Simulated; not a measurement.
# LaO6Ba2Ru, PBE: a self-consistent calculation at fixed positions

Program: an electronic-structure code (development build), plane waves with its own PAW datasets. The cell is disordered. It was generated, and needn't be a real material.

## Input

Lengths are in Å, energies in eV and positions fractional. Keys for the starting density, mixing and convergence are left out.

```yaml
crystal:
  lattice:
    - [5.513252, 0.304319, 0.593485]
    - [0.642755, 5.514569, -1.322714]
    - [0.559495, 0.058284, 5.885158]
  atoms:
    - { symbol: La, position: [0.160976, 0.682114, 0.865744] }
    - { symbol: O, position: [0.464902, 0.258202, 0.48398] }
    - { symbol: O, position: [0.871277, 0.208631, 0.85994] }
    - { symbol: O, position: [0.545986, 0.333111, 0.953922] }
    - { symbol: O, position: [0.050423, 0.010558, 0.550506] }
    - { symbol: Ba, position: [0.12613, 0.26638, 0.226276] }
    - { symbol: Ba, position: [0.553874, 0.686274, 0.322449] }
    - { symbol: Ru, position: [0.620968, 0.928795, 0.889506] }
    - { symbol: O, position: [0.701185, 0.405172, 0.699624] }
    - { symbol: O, position: [0.243122, 0.175842, 0.690499] }
kpoints:
  mp_grid: { grid: [4, 4, 3], shift: [0.0, 0.5, 0.0] }
magnetization:
  spin_polarized: false
scf:
  occupations: { method: fermi_dirac }
  lower_state_search: "off"
hamiltonian:
  pseudopotentials: { kind: paw }
  xc: pbe
basis:
  ecutwfc: 420
```

## Result

- Free energy: -27416.9560 eV per cell, -2741.6956 eV per atom (its zero depends on the PAW datasets)
- Energy extrapolated to zero smearing: -27416.7879 eV per cell
- Valence electrons: 83
- k-points at the start of the run: 24
- Spin: not polarised

Electrons near each atom are the smooth valence density's integral over a sphere (radii in Å: La 1.40, O 0.95, Ba 1.40, Ru 1.40). The spheres may overlap, only waves up to 11 Å⁻¹ are summed, and the values aren't ionic charges.

| Atom | Electrons |
|---|---|
| La 1 | 8.20 |
| O 2 | 5.42 |
| O 3 | 5.42 |
| O 4 | 5.50 |
| O 5 | 5.40 |
| Ba 6 | 7.46 |
| Ba 7 | 7.43 |
| Ru 8 | 14.88 |
| O 9 | 5.33 |
| O 10 | 5.38 |

Long-wave Fourier components of the smooth valence density, as the integral over the cell of the density times exp(-iG·r), in electrons:

| h k l | d, Å | Re | Im |
|---|---|---|---|
| 0 0 1 | 5.614 | 8.00 | 18.7 |
| 0 1 0 | 5.477 | 7.62 | -11.5 |
| 1 0 0 | 5.341 | -10.6 | 2.68 |
| 0 1 -1 | 4.515 | -0.80 | -2.11 |
| 1 0 1 | 4.432 | -10.0 | 8.15 |
| 1 1 0 | 4.250 | -0.59 | -1.53 |
| 0 1 1 | 3.512 | 5.03 | 11.6 |
| 1 -1 1 | 3.508 | -10.0 | 3.40 |
| 1 -1 0 | 3.505 | 4.47 | 3.37 |
| 1 0 -1 | 3.478 | 2.32 | 8.33 |
| 1 1 -1 | 3.391 | 0.69 | 3.22 |
| 1 1 1 | 3.386 | -8.75 | 10.6 |
| 0 0 2 | 2.807 | 0.66 | 13.3 |
| 0 1 -2 | 2.792 | 12.7 | -4.52 |

This state isn't known to be the ground state.
